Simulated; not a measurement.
# PdTh, HSE06: a self-consistent calculation at fixed positions

Program: an electronic-structure code (development build), plane waves with its own PAW datasets. The cell is a known structure type with other elements put in, at an estimated volume. It was generated, and needn't be a real material.

## Input

Lengths are in Å, energies in eV and positions fractional. Keys for the starting density, mixing and convergence are left out.

```yaml
crystal:
  lattice:
    - [3.69177521, 0.0, 0.0]
    - [0.0, 3.69177521, 0.0]
    - [0.0, 0.0, 3.69177521]
  atoms:
    - { symbol: Pd, position: [0.0, 0.0, 0.0], spin: 1.0 }
    - { symbol: Th, position: [0.5, 0.5, 0.5] }
kpoints:
  mp_grid: { grid: [3, 3, 3], shift: [0, 0, 0] }
magnetization:
  spin_polarized: true
scf:
  occupations: { method: fermi_dirac }
hamiltonian:
  pseudopotentials: { kind: paw }
  xc: hse06
basis:
  ecutwfc: 420
```

## Result

The hybrid ran on the mesh above. Its free energy and density were then corrected to a 5×5×5 mesh, by adding the change that a PBE run showed between the two meshes.

- Free energy: -20212.6282 eV per cell, -10106.3141 eV per atom (its zero depends on the PAW datasets)
- Valence electrons: 30
- k-points at the start of the run: 4
- Spin: collinear
- Total spin moment of the cell: about 0.5 μB

Electrons near each atom are the smooth valence density's integral over a sphere (radii in Å: Pd 1.40, Th 1.40). The spheres may overlap, only waves up to 11 Å⁻¹ are summed, and the values aren't ionic charges. The spin moments are the program's own, from other spheres that don't overlap.

| Atom | Electrons | Spin moment, μB |
|---|---|---|
| Pd 1 | 17.35 | 0.11 |
| Th 2 | 8.43 | 0.17 |

Long-wave Fourier components of the smooth valence density, as the integral over the cell of the density times exp(-iG·r), in electrons:

| h k l | d, Å | Re | Im |
|---|---|---|---|
| 0 0 1 | 3.692 | 8.14 | 0.00 |
| 0 1 0 | 3.692 | 8.14 | 0.00 |
| 1 0 0 | 3.692 | 8.14 | 0.00 |
| 0 1 1 | 2.611 | 13.0 | 0.00 |
| 0 1 -1 | 2.611 | 13.0 | 0.00 |
| 1 0 1 | 2.611 | 13.0 | 0.00 |
| 1 0 -1 | 2.611 | 13.0 | 0.00 |
| 1 1 0 | 2.611 | 13.0 | 0.00 |
| 1 -1 0 | 2.611 | 13.0 | 0.00 |
| 1 1 1 | 2.131 | 6.54 | 0.00 |
| 1 1 -1 | 2.131 | 6.54 | 0.00 |
| 1 -1 1 | 2.131 | 6.54 | 0.00 |
| 1 -1 -1 | 2.131 | 6.54 | 0.00 |
| 0 0 2 | 1.846 | 7.04 | 0.00 |

This state isn't known to be the ground state. The atoms' spin moments are those before the correction to the finer mesh.
